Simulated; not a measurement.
# Ba4Ca2Mo2O12, r2SCAN: a self-consistent calculation at fixed positions

Program: an electronic-structure code (development build), plane waves with its own PAW datasets. The cell is strained, with displaced atoms. It was generated, and needn't be a real material.

## Input

Lengths are in Å, energies in eV and positions fractional. Keys for the starting density, mixing and convergence are left out.

```yaml
crystal:
  lattice:
    - [-4.465331, 8.349216, 4.557148]
    - [4.116406, -0.018619, 4.245461]
    - [4.140056, 4.033105, -0.042269]
  atoms:
    - { symbol: Ba, position: [0.119655, 0.344537, 0.251836] }
    - { symbol: Ba, position: [0.624466, 0.856862, 0.267547] }
    - { symbol: Ba, position: [0.378092, 0.136102, 0.738808] }
    - { symbol: Ba, position: [0.876613, 0.634832, 0.726406] }
    - { symbol: Ca, position: [0.003976, 0.007146, 0.993619] }
    - { symbol: Ca, position: [0.49549, 0.50544, 0.000897] }
    - { symbol: Mo, position: [0.244459, 0.771925, 0.494236] }
    - { symbol: Mo, position: [0.750069, 0.238212, 0.492528] }
    - { symbol: O, position: [0.373109, 0.63844, 0.261678] }
    - { symbol: O, position: [0.858995, 0.131568, 0.265339] }
    - { symbol: O, position: [0.138724, 0.839808, 0.291858] }
    - { symbol: O, position: [0.640051, 0.370067, 0.25761] }
    - { symbol: O, position: [0.140005, 0.843181, 0.726909] }
    - { symbol: O, position: [0.626999, 0.380012, 0.739929] }
    - { symbol: O, position: [0.371394, 0.637334, 0.721162] }
    - { symbol: O, position: [0.853066, 0.146486, 0.727375] }
    - { symbol: O, position: [0.150495, 0.400897, 0.734666] }
    - { symbol: O, position: [0.640323, 0.920461, 0.720833] }
    - { symbol: O, position: [0.369195, 0.107551, 0.278856] }
    - { symbol: O, position: [0.875627, 0.590935, 0.275946] }
kpoints:
  mp_grid: { grid: [2, 4, 4], shift: [0.0, 0.0, 0.0] }
magnetization:
  spin_polarized: false
scf:
  occupations: { method: methfessel_paxton, width: 0.0147 }
  lower_state_search: "off"
hamiltonian:
  pseudopotentials: { kind: paw }
  xc: r2scan
basis:
  ecutwfc: 500
```

## Result

- Free energy: -44284.5524 eV per cell, -2214.2276 eV per atom (its zero depends on the PAW datasets)
- Energy extrapolated to zero smearing: -44284.5524 eV per cell
- Valence electrons: 160
- k-points at the start of the run: 20
- Spin: not polarised

Electrons near each atom are the smooth valence density's integral over a sphere (radii in Å: Ba 1.40, Ca 1.40, Mo 1.40, O 0.95). The spheres may overlap, only waves up to 11 Å⁻¹ are summed, and the values aren't ionic charges.

| Atom | Electrons |
|---|---|
| Ba 1 | 7.34 |
| Ba 2 | 7.34 |
| Ba 3 | 7.34 |
| Ba 4 | 7.34 |
| Ca 5 | 8.65 |
| Ca 6 | 8.91 |
| Mo 7 | 14.14 |
| Mo 8 | 13.79 |
| O 9 | 5.69 |
| O 10 | 5.77 |
| O 11 | 5.89 |
| O 12 | 5.75 |
| O 13 | 5.86 |
| O 14 | 5.67 |
| O 15 | 5.73 |
| O 16 | 5.80 |
| O 17 | 5.70 |
| O 18 | 5.74 |
| O 19 | 5.69 |
| O 20 | 5.68 |

Long-wave Fourier components of the smooth valence density, as its integral over the cell times exp(-iG·r), in electrons:

| h k l | d, Å | Re | Im |
|---|---|---|---|
| 1 0 0 | 10.099 | -0.98 | -0.12 |
| 0 1 0 | 5.109 | 0.41 | -0.13 |
| 2 0 0 | 5.049 | -14.4 | -0.11 |
| 0 1 1 | 4.982 | -3.45 | -2.42 |
| 1 0 1 | 4.926 | -0.09 | -0.92 |
| 0 0 1 | 4.839 | -16.8 | -0.57 |
| 1 -1 0 | 4.814 | -13.0 | -0.13 |
| 1 1 1 | 4.780 | -14.2 | -0.75 |
| 1 1 0 | 4.340 | 33.9 | 0.31 |
| 1 -1 -1 | 4.210 | 33.5 | 1.69 |
| 2 0 1 | 4.106 | 34.0 | -1.17 |
| 1 0 -1 | 3.959 | -1.43 | 0.59 |
| 2 1 1 | 3.868 | 0.00 | 1.55 |
| 2 -1 0 | 3.846 | -4.85 | -1.76 |

This state isn't known to be the ground state.
